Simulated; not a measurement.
# GaCl2O2, PBE with spin-orbit coupling: a self-consistent calculation at fixed positions

Program: an electronic-structure code (development build), plane waves with its own PAW datasets. The cell is a crystal's, with a point defect. It was generated, and needn't be a real material.

## Input

Lengths are in Å, energies in eV and positions fractional. Keys for the starting density, mixing and convergence are left out.

```yaml
crystal:
  lattice:
    - [3.589409, -0.018577, -0.042668]
    - [-0.018577, 3.546125, -0.021977]
    - [-0.0807, -0.041566, 6.716811]
  atoms:
    - { symbol: Ga, position: [0.260691, 0.250768, 0.300394] }
    - { symbol: Cl, position: [0.806545, 0.68428, 0.150599] }
    - { symbol: Cl, position: [0.296501, 0.354188, 0.873302] }
    - { symbol: O, position: [0.719142, 0.313591, 0.450903] }
    - { symbol: O, position: [0.256132, 0.778802, 0.535532] }
kpoints:
  mp_grid: { grid: [5, 5, 3], shift: [0.0, 0.0, 0.5] }
magnetization:
  noncollinear: true
  spin_orbit: true
scf:
  occupations: { method: cold, width: 0.2484 }
hamiltonian:
  pseudopotentials: { kind: paw_fr }
  xc: pbe
basis:
  ecutwfc: 420
```

## Result

- Free energy: -7069.7641 eV per cell, -1413.9528 eV per atom (its zero depends on the PAW datasets)
- Energy extrapolated to zero smearing: -7069.7591 eV per cell
- Valence electrons: 39
- k-points at the start of the run: 38
- Spin: spinor wavefunctions, with every site's spin moment under 0.01 μB

Electrons near each atom are the smooth valence density's integral over a sphere (radii in Å: Ga 1.40, Cl 1.28, O 0.95). The spheres may overlap, only waves up to 11 Å⁻¹ are summed, and the values aren't ionic charges.

| Atom | Electrons |
|---|---|
| Ga 1 | 11.91 |
| Cl 2 | 6.13 |
| Cl 3 | 5.94 |
| O 4 | 5.38 |
| O 5 | 5.21 |

Long-wave Fourier components of the smooth valence density, as its integral over the cell times exp(-iG·r), in electrons:

| h k l | d, Å | Re | Im |
|---|---|---|---|
| 0 0 1 | 6.715 | -6.79 | -12.0 |
| 1 0 0 | 3.588 | -1.49 | -9.77 |
| 0 1 0 | 3.546 | -5.26 | -8.87 |
| 0 0 2 | 3.357 | -0.99 | 6.54 |
| 1 0 -1 | 3.197 | 2.26 | 3.53 |
| 0 1 -1 | 3.152 | 4.60 | 2.02 |
| 1 0 1 | 3.134 | 0.10 | 1.49 |
| 0 1 1 | 3.119 | -7.68 | 2.77 |
| 1 -1 0 | 2.536 | 5.45 | -4.10 |
| 1 1 0 | 2.509 | -4.68 | 0.91 |
| 1 0 -2 | 2.482 | -6.21 | 7.57 |
| 0 1 -2 | 2.453 | -12.5 | 7.83 |
| 1 0 2 | 2.423 | 4.88 | 3.11 |
| 0 1 2 | 2.423 | 11.9 | 4.53 |

A later search on this cell and these settings reached a state 110 meV per atom lower, so the state above isn't the ground state.
